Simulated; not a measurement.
# Tl4Nd2Au2, r2SCAN: a self-consistent calculation at fixed positions

Program: an electronic-structure code (development build), plane waves with its own PAW datasets. The cell is a known structure type with other elements put in, then strained and with its atoms displaced. It was generated, and needn't be a real material.

## Input

Lengths are in Å, energies in eV and positions fractional. Keys for the starting density, mixing and convergence are left out.

```yaml
crystal:
  lattice:
    - [4.51564, 0.006162, 0.001442]
    - [0.006162, 4.530549, -0.001157]
    - [0.003089, -0.002479, 9.756585]
  atoms:
    - { symbol: Tl, position: [0.236947, 0.264322, 0.824004] }
    - { symbol: Tl, position: [0.745809, 0.754909, 0.184039] }
    - { symbol: Nd, position: [0.751177, 0.769268, 0.764758] }
    - { symbol: Nd, position: [0.254857, 0.239312, 0.23886] }
    - { symbol: Tl, position: [0.747981, 0.243719, 0.500301] }
    - { symbol: Tl, position: [0.235632, 0.735749, 0.498057] }
    - { symbol: Au, position: [0.754386, 0.255334, 0.998434] }
    - { symbol: Au, position: [0.254445, 0.763718, 0.9962] }
kpoints:
  mp_grid: { grid: [4, 4, 2], shift: [0.5, 0.5, 0.5] }
magnetization:
  spin_polarized: false
scf:
  occupations: { method: fermi_dirac }
  lower_state_search: standard
hamiltonian:
  pseudopotentials: { kind: paw }
  xc: r2scan
basis:
  ecutwfc: 500
```

## Result

- Free energy: -86848.9812 eV per cell, -10856.1227 eV per atom (its zero depends on the PAW datasets)
- Energy extrapolated to zero smearing: -86848.5758 eV per cell
- Valence electrons: 118
- k-points at the start of the run: 16
- Spin: not polarised

Electrons near each atom are the smooth valence density's integral over a sphere (radii in Å: Tl 1.40, Nd 1.40, Au 1.40). The spheres may overlap, only waves up to 11 Å⁻¹ are summed, and the values aren't ionic charges.

| Atom | Electrons |
|---|---|
| Tl 1 | 11.48 |
| Tl 2 | 11.44 |
| Nd 3 | 11.51 |
| Nd 4 | 11.51 |
| Tl 5 | 11.34 |
| Tl 6 | 11.34 |
| Au 7 | 17.95 |
| Au 8 | 17.95 |

Long-wave Fourier components of the smooth valence density, as its integral over the cell times exp(-iG·r), in electrons:

| h k l | d, Å | Re | Im |
|---|---|---|---|
| 0 0 1 | 9.757 | 24.3 | 0.20 |
| 0 0 2 | 4.878 | 18.7 | 2.37 |
| 0 1 0 | 4.530 | 1.57 | -0.09 |
| 1 0 0 | 4.516 | 1.05 | 0.08 |
| 0 1 -1 | 4.110 | 2.47 | 0.26 |
| 0 1 1 | 4.108 | -0.24 | -0.68 |
| 1 0 1 | 4.099 | -1.77 | 0.99 |
| 1 0 -1 | 4.097 | 0.80 | -1.44 |
| 0 1 -2 | 3.321 | -9.54 | 0.03 |
| 0 1 2 | 3.319 | 7.90 | -1.22 |
| 1 0 2 | 3.315 | 10.4 | 0.18 |
| 1 0 -2 | 3.313 | -9.36 | -1.19 |
| 0 0 3 | 3.252 | -8.07 | 2.28 |
| 1 1 0 | 3.203 | 10.7 | 0.29 |

This state isn't known to be the ground state.
